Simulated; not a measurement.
# BAsAlH4, r2SCAN: a self-consistent calculation at fixed positions

Program: an electronic-structure code (development build), plane waves with its own PAW datasets. The system is an isolated atom, molecule or cluster in a periodic box.

## Input

Lengths are in Å, energies in eV and positions fractional. Keys for the starting density, mixing and convergence are left out.

```yaml
crystal:
  lattice:
    - [13.149969, 0.0, 0.0]
    - [0.0, 10.805804, 0.0]
    - [0.0, 0.0, 11.308559]
  atoms:
    - { symbol: B, position: [0.458921971, 0.542043922, 0.564801775] }
    - { symbol: As, position: [0.36261122, 0.399278453, 0.515714181], spin: 1.0 }
    - { symbol: Al, position: [0.599025517, 0.55212908, 0.493962032] }
    - { symbol: H, position: [0.427113053, 0.609884194, 0.637233377] }
    - { symbol: H, position: [0.304198981, 0.390115806, 0.638893141] }
    - { symbol: H, position: [0.695801019, 0.537001785, 0.575099798] }
    - { symbol: H, position: [0.606880871, 0.575251046, 0.361106859] }
kpoints:
  mp_grid: { grid: [1, 1, 1], shift: [0.0, 0.0, 0.0] }
magnetization:
  spin_polarized: true
scf:
  occupations: { method: fermi_dirac, width: 0.0398 }
hamiltonian:
  pseudopotentials: { kind: paw }
  xc: r2scan
basis:
  ecutwfc: 500
```

## Result

- Free energy: -5621.2142 eV per cell, -803.0306 eV per atom (its zero depends on the PAW datasets)
- Energy extrapolated to zero smearing: -5621.2142 eV per cell
- Valence electrons: 25
- k-points at the start of the run: 1
- Spin: collinear
- Total spin moment of the cell: about 1.0 μB

Electrons near each atom are the smooth valence density's integral over a sphere (radii in Å: B 1.15, As 1.40, Al 1.40, H 0.66). The spheres may overlap, only waves up to 11 Å⁻¹ are summed, and the values aren't ionic charges. The spin moments are the program's own, from other spheres that don't overlap.

| Atom | Electrons | Spin moment, μB |
|---|---|---|
| B 1 | 2.93 | 0.01 |
| As 2 | 14.03 | 0.07 |
| Al 3 | 2.44 | 0.00 |
| H 4 | 0.79 | 0.01 |
| H 5 | 0.65 | 0.00 |
| H 6 | 0.69 | -0.01 |
| H 7 | 0.71 | 0.02 |

Long-wave Fourier components of the smooth valence density, as its integral over the cell times exp(-iG·r), in electrons:

| h k l | d, Å | Re | Im |
|---|---|---|---|
| 1 0 0 | 13.150 | -16.8 | -10.1 |
| 0 0 1 | 11.309 | -22.4 | 3.61 |
| 0 1 0 | 10.806 | -20.2 | -6.27 |
| 1 0 1 | 8.574 | 17.4 | 7.30 |
| 1 0 -1 | 8.574 | 12.5 | 11.9 |
| 1 1 0 | 8.349 | 6.21 | 10.8 |
| 1 -1 0 | 8.349 | 21.0 | 4.17 |
| 0 1 1 | 7.812 | 18.9 | 3.44 |
| 0 1 -1 | 7.812 | 17.3 | 9.30 |
| 1 1 1 | 6.717 | -7.38 | -9.50 |
| 1 1 -1 | 6.717 | -3.15 | -12.1 |
| 1 -1 1 | 6.717 | -20.7 | -1.19 |
| 1 -1 -1 | 6.717 | -17.5 | -6.09 |
| 2 0 0 | 6.575 | 0.02 | 12.6 |

This state isn't known to be the ground state.
